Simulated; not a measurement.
# O12F4Be8B4, PBEsol: a self-consistent calculation at fixed positions

Program: an electronic-structure code (development build), plane waves with its own PAW datasets. The cell is strained, with displaced atoms. It was generated, and needn't be a real material.

## Input

Lengths are in Å, energies in eV and positions fractional. Keys for the starting density, mixing and convergence are left out.

```yaml
crystal:
  lattice:
    - [3.839918, 6.526165, -0.111854]
    - [3.804969, -2.155215, 0.007423]
    - [2.583598, 0.121776, -8.293969]
  atoms:
    - { symbol: O, position: [0.040848, 0.962364, 0.253946] }
    - { symbol: O, position: [0.521077, 0.488777, 0.249224] }
    - { symbol: O, position: [0.46474, 0.531891, 0.757673] }
    - { symbol: O, position: [0.963208, 0.030796, 0.746677] }
    - { symbol: F, position: [0.256006, 0.263447, 0.993917] }
    - { symbol: F, position: [0.741053, 0.742176, 0.003566] }
    - { symbol: F, position: [0.003659, 0.490574, 0.497797] }
    - { symbol: F, position: [0.504605, 0.004988, 0.509724] }
    - { symbol: Be, position: [0.206355, 0.161624, 0.180626] }
    - { symbol: Be, position: [0.720201, 0.631522, 0.19018] }
    - { symbol: Be, position: [0.039506, 0.591476, 0.320761] }
    - { symbol: Be, position: [0.536543, 0.092832, 0.315795] }
    - { symbol: Be, position: [0.28443, 0.340144, 0.814305] }
    - { symbol: Be, position: [0.784887, 0.838643, 0.820184] }
    - { symbol: Be, position: [0.453702, 0.914321, 0.679132] }
    - { symbol: Be, position: [0.962821, 0.404329, 0.685578] }
    - { symbol: B, position: [0.370117, 0.63873, 0.250972] }
    - { symbol: B, position: [0.87288, 0.120997, 0.248124] }
    - { symbol: B, position: [0.12821, 0.865756, 0.750342] }
    - { symbol: B, position: [0.620144, 0.388024, 0.747497] }
    - { symbol: O, position: [0.285593, 0.023278, 0.74226] }
    - { symbol: O, position: [0.766217, 0.527656, 0.757207] }
    - { symbol: O, position: [0.131254, 0.568747, 0.742693] }
    - { symbol: O, position: [0.632176, 0.064505, 0.74633] }
    - { symbol: O, position: [0.215957, 0.477712, 0.253771] }
    - { symbol: O, position: [0.723688, 0.989972, 0.24742] }
    - { symbol: O, position: [0.37999, 0.93446, 0.250701] }
    - { symbol: O, position: [0.880303, 0.448539, 0.254262] }
kpoints:
  mp_grid: { grid: [3, 4, 2], shift: [0.0, 0.0, 0.0] }
magnetization:
  spin_polarized: false
scf:
  occupations: { method: fermi_dirac }
  lower_state_search: "off"
hamiltonian:
  pseudopotentials: { kind: paw }
  xc: pbesol
basis:
  ecutwfc: 420
```

## Result

- Free energy: -11300.0965 eV per cell, -403.5749 eV per atom (its zero depends on the PAW datasets)
- Energy extrapolated to zero smearing: -11300.0965 eV per cell
- Valence electrons: 128
- k-points at the start of the run: 14
- Spin: not polarised

Electrons near each atom are the smooth valence density's integral over a sphere (radii in Å: O 0.95, F 0.96, Be 1.31, B 1.15). The spheres may overlap, only waves up to 11 Å⁻¹ are summed, and the values aren't ionic charges.

| Atom | Electrons |
|---|---|
| O 1 | 6.00 |
| O 2 | 6.05 |
| O 3 | 6.06 |
| O 4 | 5.98 |
| F 5 | 6.84 |
| F 6 | 6.83 |
| F 7 | 6.85 |
| F 8 | 6.86 |
| Be 9 | 5.02 |
| Be 10 | 4.94 |
| Be 11 | 6.16 |
| Be 12 | 4.71 |
| Be 13 | 5.45 |
| Be 14 | 5.45 |
| Be 15 | 6.30 |
| Be 16 | 4.77 |
| B 17 | 6.07 |
| B 18 | 5.27 |
| B 19 | 5.41 |
| B 20 | 5.77 |
| O 21 | 6.07 |
| O 22 | 6.07 |
| O 23 | 6.03 |
| O 24 | 5.93 |
| O 25 | 6.05 |
| O 26 | 6.07 |
| O 27 | 6.04 |
| O 28 | 5.96 |

Long-wave Fourier components of the smooth valence density, as the integral over the cell of the density times exp(-iG·r), in electrons:

| h k l | d, Å | Re | Im |
|---|---|---|---|
| 0 0 1 | 8.276 | -0.70 | 0.44 |
| 1 0 0 | 7.450 | -1.15 | -0.61 |
| 1 0 1 | 6.106 | -1.64 | -0.79 |
| 1 0 -1 | 5.103 | -0.81 | 2.20 |
| 0 1 0 | 4.232 | -1.16 | 0.82 |
| 0 1 1 | 4.223 | -0.46 | 1.42 |
| 0 0 2 | 4.138 | -49.9 | -0.25 |
| 1 0 2 | 3.928 | 0.09 | 1.34 |
| 1 1 1 | 3.775 | 0.07 | 0.14 |
| 1 -1 0 | 3.727 | -1.15 | 1.63 |
| 2 0 0 | 3.725 | -0.83 | -0.71 |
| 2 0 1 | 3.650 | -17.5 | -0.88 |
| 1 1 0 | 3.635 | -15.4 | 0.57 |
| 1 -1 -1 | 3.580 | 17.8 | -0.92 |

This state isn't known to be the ground state.
